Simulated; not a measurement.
# S2LaNa, Hartree-Fock: a self-consistent calculation at fixed positions

Program: an electronic-structure code (development build), plane waves with its own PAW datasets. The cell is a known structure type with other elements put in, at an estimated volume. It was generated, and needn't be a real material.

## Input

Lengths are in Å, energies in eV and positions fractional. Keys for the starting density, mixing and convergence are left out.

```yaml
crystal:
  lattice:
    - [4.110674, 0.0, 0.0]
    - [-2.055337, 3.559953, 0.0]
    - [-2.055337, 1.186651, 7.04501]
  atoms:
    - { symbol: S, position: [0.23718, 0.76282, 0.71154] }
    - { symbol: S, position: [0.76282, 0.23718, 0.28846] }
    - { symbol: La, position: [0.5, 0.5, 0.5] }
    - { symbol: Na, position: [0.0, 0.0, 0.0] }
kpoints:
  mp_grid: { grid: [3, 3, 2], shift: [0, 0, 0] }
magnetization:
  spin_polarized: false
scf:
  occupations: { method: fermi_dirac, width: 0.0168 }
hamiltonian:
  pseudopotentials: { kind: paw }
  xc: hf
basis:
  ecutwfc: 420
```

## Result

The hybrid ran on the mesh above. Its free energy and density were then corrected to a 5×5×3 mesh, by adding the change that a PBE run showed between the two meshes.

- Free energy: -9441.2127 eV per cell, -2360.3032 eV per atom (its zero depends on the PAW datasets)
- Valence electrons: 32
- k-points at the start of the run: 8
- Spin: not polarised

Electrons near each atom are the smooth valence density's integral over a sphere (radii in Å: S 1.32, La 1.40, Na 1.40). The spheres may overlap, only waves up to 11 Å⁻¹ are summed, and the values aren't ionic charges.

| Atom | Electrons |
|---|---|
| S 1 | 5.53 |
| S 2 | 5.53 |
| La 3 | 8.08 |
| Na 4 | 8.14 |

Long-wave Fourier components of the smooth valence density, as its integral over the cell times exp(-iG·r), in electrons:

| h k l | d, Å | Re | Im |
|---|---|---|---|
| 0 0 1 | 7.045 | -3.00 | 0.00 |
| 0 0 2 | 3.522 | 5.89 | 0.00 |
| 0 1 0 | 3.510 | 2.68 | 0.00 |
| 1 0 0 | 3.510 | 2.68 | 0.00 |
| 1 -1 -1 | 3.510 | 2.68 | 0.00 |
| 0 1 1 | 3.374 | 5.13 | 0.00 |
| 1 0 -1 | 3.374 | 5.13 | 0.00 |
| 1 -1 0 | 3.374 | 5.13 | 0.00 |
| 0 1 -1 | 2.952 | 15.5 | 0.00 |
| 1 0 1 | 2.952 | 15.5 | 0.00 |
| 1 -1 -2 | 2.952 | 15.5 | 0.00 |
| 0 1 2 | 2.723 | 4.91 | 0.00 |
| 1 0 -2 | 2.723 | 4.91 | 0.00 |
| 1 -1 1 | 2.723 | 4.91 | 0.00 |

This state isn't known to be the ground state.
